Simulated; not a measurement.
# Lu4I4O4Br, r2SCAN: a self-consistent calculation at fixed positions

Program: an electronic-structure code (development build), plane waves with its own PAW datasets. The cell is a crystal's, with a point defect. It was generated, and needn't be a real material.

## Input

Lengths are in Å, energies in eV and positions fractional. Keys for the starting density, mixing and convergence are left out.

```yaml
crystal:
  lattice:
    - [7.998874, -0.000608, -0.018398]
    - [-0.000304, 3.99587, -0.000396]
    - [-0.021907, -0.000942, 9.483598]
  atoms:
    - { symbol: Lu, position: [0.420373, 0.761755, 0.380615] }
    - { symbol: Lu, position: [0.847606, 0.718959, 0.36683] }
    - { symbol: Lu, position: [0.129172, 0.247908, 0.600397] }
    - { symbol: Lu, position: [0.655269, 0.31468, 0.609129] }
    - { symbol: I, position: [0.121265, 0.194914, 0.176241] }
    - { symbol: I, position: [0.626451, 0.238257, 0.172392] }
    - { symbol: I, position: [0.354633, 0.741279, 0.828484] }
    - { symbol: I, position: [0.87909, 0.776388, 0.819005] }
    - { symbol: O, position: [0.366126, 0.237328, 0.511044] }
    - { symbol: O, position: [0.885871, 0.273597, 0.52595] }
    - { symbol: O, position: [0.119077, 0.752833, 0.498022] }
    - { symbol: O, position: [0.621885, 0.786723, 0.510063] }
    - { symbol: Br, position: [0.906694, 0.115556, 0.03096] }
kpoints:
  mp_grid: { grid: [3, 5, 2], shift: [0.0, 0.0, 0.5] }
magnetization:
  spin_polarized: false
scf:
  occupations: { method: fermi_dirac }
  lower_state_search: "off"
hamiltonian:
  pseudopotentials: { kind: paw }
  xc: r2scan
basis:
  ecutwfc: 500
```

## Result

- Free energy: -94167.3566 eV per cell, -7243.6428 eV per atom (its zero depends on the PAW datasets)
- Energy extrapolated to zero smearing: -94167.2904 eV per cell
- Valence electrons: 199
- k-points at the start of the run: 15
- Spin: not polarised

Electrons near each atom are the smooth valence density's integral over a sphere (radii in Å: Lu 1.40, I 1.40, O 0.95, Br 1.40). The spheres may overlap, only waves up to 11 Å⁻¹ are summed, and the values aren't ionic charges.

| Atom | Electrons |
|---|---|
| Lu 1 | 22.90 |
| Lu 2 | 22.70 |
| Lu 3 | 23.11 |
| Lu 4 | 23.05 |
| I 5 | 15.35 |
| I 6 | 15.19 |
| I 7 | 15.12 |
| I 8 | 15.27 |
| O 9 | 5.72 |
| O 10 | 5.80 |
| O 11 | 5.69 |
| O 12 | 5.83 |
| Br 13 | 6.73 |

Long-wave Fourier components of the smooth valence density, as its integral over the cell times exp(-iG·r), in electrons:

| h k l | d, Å | Re | Im |
|---|---|---|---|
| 0 0 1 | 9.483 | -59.0 | -3.97 |
| 1 0 0 | 7.999 | 3.77 | 11.7 |
| 1 0 -1 | 6.128 | 1.79 | -8.38 |
| 1 0 1 | 6.101 | 12.4 | 2.57 |
| 0 0 2 | 4.742 | 4.11 | -3.95 |
| 1 0 -2 | 4.087 | 1.11 | 7.42 |
| 1 0 2 | 4.071 | 1.17 | -11.1 |
| 2 0 0 | 3.999 | -4.23 | 0.70 |
| 0 1 0 | 3.996 | 0.61 | -1.04 |
| 2 0 -1 | 3.691 | -1.51 | 18.6 |
| 0 1 -1 | 3.683 | 3.76 | 6.72 |
| 0 1 1 | 3.682 | 19.6 | -6.46 |
| 2 0 1 | 3.679 | 7.07 | -1.33 |
| 1 -1 0 | 3.575 | 8.23 | 1.11 |

This state isn't known to be the ground state.
